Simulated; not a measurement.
# In2Co3S2, r2SCAN +U: a self-consistent calculation at fixed positions

Program: an electronic-structure code (development build), plane waves with its own PAW datasets. The cell is strained, with displaced atoms. It was generated, and needn't be a real material.

## Input

Lengths are in Å, energies in eV and positions fractional. Keys for the starting density, mixing and convergence are left out.

```yaml
crystal:
  lattice:
    - [-0.045214, -3.06589, 4.378258]
    - [2.647152, -1.668442, -4.431921]
    - [2.899038, 1.663946, 4.371874]
  atoms:
    - { symbol: In, position: [0.001727, 0.008391, 0.995562] }
    - { symbol: Co, position: [0.985483, 0.509017, 0.518508], spin: 3.0 }
    - { symbol: Co, position: [0.480861, 0.975334, 0.490027], spin: 3.0 }
    - { symbol: Co, position: [0.013105, 0.994584, 0.503075], spin: 3.0 }
    - { symbol: S, position: [0.754508, 0.288967, 0.839143] }
    - { symbol: S, position: [0.2808, 0.749928, 0.19467] }
    - { symbol: In, position: [0.473803, 0.480869, 0.498376] }
kpoints:
  mp_grid: { grid: [4, 4, 4], shift: [0.5, 0.5, 0.5] }
magnetization:
  spin_polarized: true
scf:
  occupations: { method: fermi_dirac }
hamiltonian:
  pseudopotentials: { kind: paw }
  xc: r2scan
  hubbard:
    projectors: all-electron-ortho-atomic
    sites: [{ species: Co, l: d, u: 5.51, j: 0.67 }]
basis:
  ecutwfc: 500
```

## Result

- Free energy: -28425.0825 eV per cell, -4060.7261 eV per atom (its zero depends on the PAW datasets)
- Energy extrapolated to zero smearing: -28425.0545 eV per cell
- Valence electrons: 89
- k-points at the start of the run: 32
- Spin: collinear
- Total spin moment of the cell: about 5.0 μB

Electrons near each atom are the smooth valence density's integral over a sphere (radii in Å: In 1.40, Co 1.39, S 1.32). The spheres may overlap, only waves up to 11 Å⁻¹ are summed, and the values aren't ionic charges. The spin moments are the program's own, from other spheres that don't overlap.

| Atom | Electrons | Spin moment, μB |
|---|---|---|
| In 1 | 11.50 | -0.05 |
| Co 2 | 16.99 | 1.68 |
| Co 3 | 17.19 | 1.58 |
| Co 4 | 17.22 | 1.60 |
| S 5 | 5.59 | -0.04 |
| S 6 | 6.06 | -0.04 |
| In 7 | 11.57 | -0.02 |

Long-wave Fourier components of the smooth valence density, as its integral over the cell times exp(-iG·r), in electrons:

| h k l | d, Å | Re | Im |
|---|---|---|---|
| 0 0 1 | 4.583 | -40.5 | 0.85 |
| 0 1 0 | 4.449 | 13.5 | 2.05 |
| 1 0 0 | 4.417 | 14.1 | -3.26 |
| 1 -1 1 | 4.394 | 12.7 | 3.20 |
| 0 1 -1 | 3.891 | -2.79 | -0.83 |
| 1 -1 0 | 3.880 | -2.95 | -2.54 |
| 1 0 1 | 3.816 | -2.78 | 7.51 |
| 1 0 -1 | 2.784 | 6.00 | -0.21 |
| 0 1 1 | 2.772 | 5.62 | -5.03 |
| 1 -1 2 | 2.748 | 5.07 | -1.54 |
| 1 -2 1 | 2.712 | 6.18 | -0.01 |
| 1 1 0 | 2.701 | 6.14 | -3.82 |
| 2 -1 1 | 2.672 | 5.91 | 3.23 |
| 1 -1 -1 | 2.382 | 8.51 | 2.50 |

This state isn't known to be the ground state.
